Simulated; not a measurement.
# Ba4In2Cd2, a composed functional: a self-consistent calculation at fixed positions

Program: an electronic-structure code (development build), plane waves with its own PAW datasets. The cell is a known structure type with other elements put in, then strained and with its atoms displaced. It was generated, and needn't be a real material.

## Input

Lengths are in Å, energies in eV and positions fractional. Keys for the starting density, mixing and convergence are left out.

```yaml
crystal:
  lattice:
    - [-6.557338, -0.025213, 0.024151]
    - [-0.037276, -4.452574, 5.407553]
    - [-0.003692, 4.426739, 5.387267]
  atoms:
    - { symbol: Ba, position: [0.750724, 0.308375, 0.019867] }
    - { symbol: Ba, position: [0.233513, 0.040701, 0.315905] }
    - { symbol: Ba, position: [0.761137, 0.946922, 0.684332] }
    - { symbol: Ba, position: [0.270457, 0.675194, 0.947959] }
    - { symbol: In, position: [0.772357, 0.780393, 0.229814] }
    - { symbol: In, position: [0.242756, 0.225469, 0.786] }
    - { symbol: Cd, position: [0.008223, 0.480981, 0.49007] }
    - { symbol: Cd, position: [0.504773, 0.49977, 0.505699] }
kpoints:
  mp_grid: { grid: [3, 3, 3], shift: [0.5, 0.5, 0.0] }
magnetization:
  spin_polarized: false
scf:
  occupations: { method: fermi_dirac }
  lower_state_search: "off"
hamiltonian:
  pseudopotentials: { kind: paw }
  xc: { exchange: r2scan, correlation: pbesol }
basis:
  ecutwfc: 500
```

## Result

- Free energy: -51696.6872 eV per cell, -6462.0859 eV per atom (its zero depends on the PAW datasets)
- Energy extrapolated to zero smearing: -51696.5868 eV per cell
- Valence electrons: 106
- k-points at the start of the run: 14
- Spin: not polarised

Electrons near each atom are the smooth valence density's integral over a sphere (radii in Å: Ba 1.40, In 1.40, Cd 1.40). The spheres may overlap, only waves up to 11 Å⁻¹ are summed, and the values aren't ionic charges.

| Atom | Electrons |
|---|---|
| Ba 1 | 7.35 |
| Ba 2 | 7.35 |
| Ba 3 | 7.36 |
| Ba 4 | 7.35 |
| In 5 | 11.45 |
| In 6 | 11.47 |
| Cd 7 | 18.69 |
| Cd 8 | 18.66 |

Long-wave Fourier components of the smooth valence density, as its integral over the cell times exp(-iG·r), in electrons:

| h k l | d, Å | Re | Im |
|---|---|---|---|
| 0 1 0 | 6.873 | -24.1 | -2.06 |
| 0 0 1 | 6.842 | -23.8 | 0.83 |
| 1 0 0 | 6.557 | 2.51 | -0.41 |
| 0 1 1 | 5.397 | 39.7 | -0.49 |
| 1 1 0 | 4.770 | -11.0 | -0.65 |
| 1 0 -1 | 4.737 | -12.6 | 2.75 |
| 1 0 1 | 4.731 | 11.0 | -3.45 |
| 1 -1 0 | 4.719 | 14.7 | 2.94 |
| 0 1 -1 | 4.439 | 10.5 | 1.01 |
| 1 1 1 | 4.183 | 1.83 | 3.22 |
| 1 -1 -1 | 4.152 | 0.97 | -2.16 |
| 1 1 -1 | 3.689 | 10.3 | -0.44 |
| 1 -1 1 | 3.663 | -13.4 | -0.61 |
| 0 2 0 | 3.437 | 14.4 | 4.07 |

This state isn't known to be the ground state.
